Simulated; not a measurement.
# CsTa3O10Ba2, a composed functional: a self-consistent calculation at fixed positions

Program: an electronic-structure code (development build), plane waves with its own PAW datasets. The cell is a known structure type with other elements put in, at an estimated volume. It was generated, and needn't be a real material.

## Input

Lengths are in Å, energies in eV and positions fractional. Keys for the starting density, mixing and convergence are left out.

```yaml
crystal:
  lattice:
    - [4.006415, 0.0, 0.0]
    - [0.0, 4.006415, 0.0]
    - [0.0, 0.0, 15.808234]
  atoms:
    - { symbol: Cs, position: [0.5, 0.5, 0.5] }
    - { symbol: Ta, position: [0.0, 0.0, 0.0] }
    - { symbol: Ta, position: [0.0, 0.0, 0.2788] }
    - { symbol: Ta, position: [0.0, 0.0, 0.7212] }
    - { symbol: O, position: [0.0, 0.5, 0.255] }
    - { symbol: O, position: [0.5, 0.0, 0.255] }
    - { symbol: O, position: [0.0, 0.5, 0.745] }
    - { symbol: O, position: [0.5, 0.0, 0.745] }
    - { symbol: O, position: [0.0, 0.0, 0.125] }
    - { symbol: O, position: [0.0, 0.0, 0.875] }
    - { symbol: O, position: [0.0, 0.0, 0.391] }
    - { symbol: O, position: [0.0, 0.0, 0.609] }
    - { symbol: Ba, position: [0.5, 0.5, 0.146] }
    - { symbol: Ba, position: [0.5, 0.5, 0.854] }
    - { symbol: O, position: [0.0, 0.5, 0.0] }
    - { symbol: O, position: [0.5, 0.0, 0.0] }
kpoints:
  mp_grid: { grid: [5, 5, 2], shift: [0.5, 0.5, 0.5] }
magnetization:
  spin_polarized: false
scf:
  occupations: { method: fermi_dirac }
  lower_state_search: "off"
hamiltonian:
  pseudopotentials: { kind: paw }
  xc: { exchange: { rpbe: 0.42, slater: 0.58 }, correlation: pbe }
basis:
  ecutwfc: 420
```

## Result

- Free energy: -51994.8106 eV per cell, -3249.6757 eV per atom (its zero depends on the PAW datasets)
- Energy extrapolated to zero smearing: -51994.8106 eV per cell
- Valence electrons: 128
- k-points at the start of the run: 6
- Spin: not polarised

Electrons near each atom are the smooth valence density's integral over a sphere (radii in Å: Cs 1.40, Ta 1.40, O 0.95, Ba 1.40). The spheres may overlap, only waves up to 11 Å⁻¹ are summed, and the values aren't ionic charges.

| Atom | Electrons |
|---|---|
| Cs 1 | 6.67 |
| Ta 2 | 11.91 |
| Ta 3 | 11.92 |
| Ta 4 | 11.92 |
| O 5 | 5.73 |
| O 6 | 5.73 |
| O 7 | 5.73 |
| O 8 | 5.73 |
| O 9 | 5.68 |
| O 10 | 5.68 |
| O 11 | 5.70 |
| O 12 | 5.70 |
| Ba 13 | 7.45 |
| Ba 14 | 7.45 |
| O 15 | 5.74 |
| O 16 | 5.74 |

Long-wave Fourier components of the smooth valence density, as its integral over the cell times exp(-iG·r), in electrons:

| h k l | d, Å | Re | Im |
|---|---|---|---|
| 0 0 1 | 15.808 | 21.4 | 0.00 |
| 0 0 2 | 7.904 | -16.1 | 0.00 |
| 0 0 3 | 5.269 | 12.0 | 0.00 |
| 0 1 0 | 4.006 | 30.6 | 0.00 |
| 1 0 0 | 4.006 | 30.6 | 0.00 |
| 0 0 4 | 3.952 | 27.0 | 0.00 |
| 0 1 1 | 3.884 | 2.81 | 0.00 |
| 0 1 -1 | 3.884 | 2.81 | 0.00 |
| 1 0 1 | 3.884 | 2.81 | 0.00 |
| 1 0 -1 | 3.884 | 2.81 | 0.00 |
| 0 1 2 | 3.574 | -6.24 | 0.00 |
| 0 1 -2 | 3.574 | -6.24 | 0.00 |
| 1 0 2 | 3.574 | -6.24 | 0.00 |
| 1 0 -2 | 3.574 | -6.24 | 0.00 |

This state isn't known to be the ground state.
